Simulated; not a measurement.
# S2Si2Co2, a composed functional: a self-consistent calculation at fixed positions

Program: an electronic-structure code (development build), plane waves with its own PAW datasets. The cell is a known structure type with other elements put in, at an estimated volume. It was generated, and needn't be a real material.

## Input

Lengths are in Å, energies in eV and positions fractional. Keys for the starting density, mixing and convergence are left out.

```yaml
crystal:
  lattice:
    - [3.369582, 0.0, 0.0]
    - [0.0, 3.369582, 0.0]
    - [0.0, 0.0, 7.658574]
  atoms:
    - { symbol: S, position: [0.0, 0.5, 0.622], spin: 0.0 }
    - { symbol: S, position: [0.5, 0.0, 0.378], spin: 0.0 }
    - { symbol: Si, position: [0.0, 0.0, 0.0], spin: 0.0 }
    - { symbol: Si, position: [0.5, 0.5, 0.0], spin: 0.0 }
    - { symbol: Co, position: [0.0, 0.5, 0.2725], spin: 3.0 }
    - { symbol: Co, position: [0.5, 0.0, 0.7275], spin: 3.0 }
kpoints:
  mp_grid: { grid: [5, 5, 3], shift: [0, 0, 0] }
magnetization:
  spin_polarized: true
scf:
  occupations: { method: fermi_dirac }
hamiltonian:
  pseudopotentials: { kind: paw }
  xc:
    exchange: hjs_pbesol
    correlation: pbesol
    exx: { coeff: 0.348, omega: 0.243 }
basis:
  ecutwfc: 420
```

## Result

- Free energy: -13248.5237 eV per cell, -2208.0873 eV per atom (its zero depends on the PAW datasets)
- Energy extrapolated to zero smearing: -13248.5035 eV per cell
- Valence electrons: 54
- k-points at the start of the run: 12
- Spin: collinear
- Total spin moment of the cell: about 5.0 μB

Electrons near each atom are the smooth valence density's integral over a sphere (radii in Å: S 1.32, Si 1.40, Co 1.39). The spheres may overlap, only waves up to 11 Å⁻¹ are summed, and the values aren't ionic charges. The spin moments are the program's own, from other spheres that don't overlap.

| Atom | Electrons | Spin moment, μB |
|---|---|---|
| S 1 | 5.37 | 0.01 |
| S 2 | 5.37 | 0.01 |
| Si 3 | 3.70 | 0.04 |
| Si 4 | 3.77 | -0.07 |
| Co 5 | 16.30 | 2.52 |
| Co 6 | 16.30 | 2.52 |

Long-wave Fourier components of the smooth valence density, as its integral over the cell times exp(-iG·r), in electrons:

| h k l | d, Å | Re | Im |
|---|---|---|---|
| 0 0 1 | 7.659 | -5.61 | 0.00 |
| 0 0 2 | 3.829 | -22.7 | 0.00 |
| 0 1 0 | 3.370 | -0.05 | 0.00 |
| 1 0 0 | 3.370 | -0.05 | 0.00 |
| 0 1 1 | 3.084 | -0.03 | 21.2 |
| 0 1 -1 | 3.084 | -0.03 | -21.2 |
| 1 0 1 | 3.084 | -0.03 | -21.2 |
| 1 0 -1 | 3.084 | -0.03 | 21.2 |
| 0 0 3 | 2.553 | 13.2 | 0.00 |
| 0 1 2 | 2.530 | 0.01 | -2.58 |
| 0 1 -2 | 2.530 | 0.01 | 2.58 |
| 1 0 2 | 2.530 | 0.01 | 2.58 |
| 1 0 -2 | 2.530 | 0.01 | -2.58 |
| 1 1 0 | 2.383 | -24.1 | 0.00 |

This state isn't known to be the ground state.
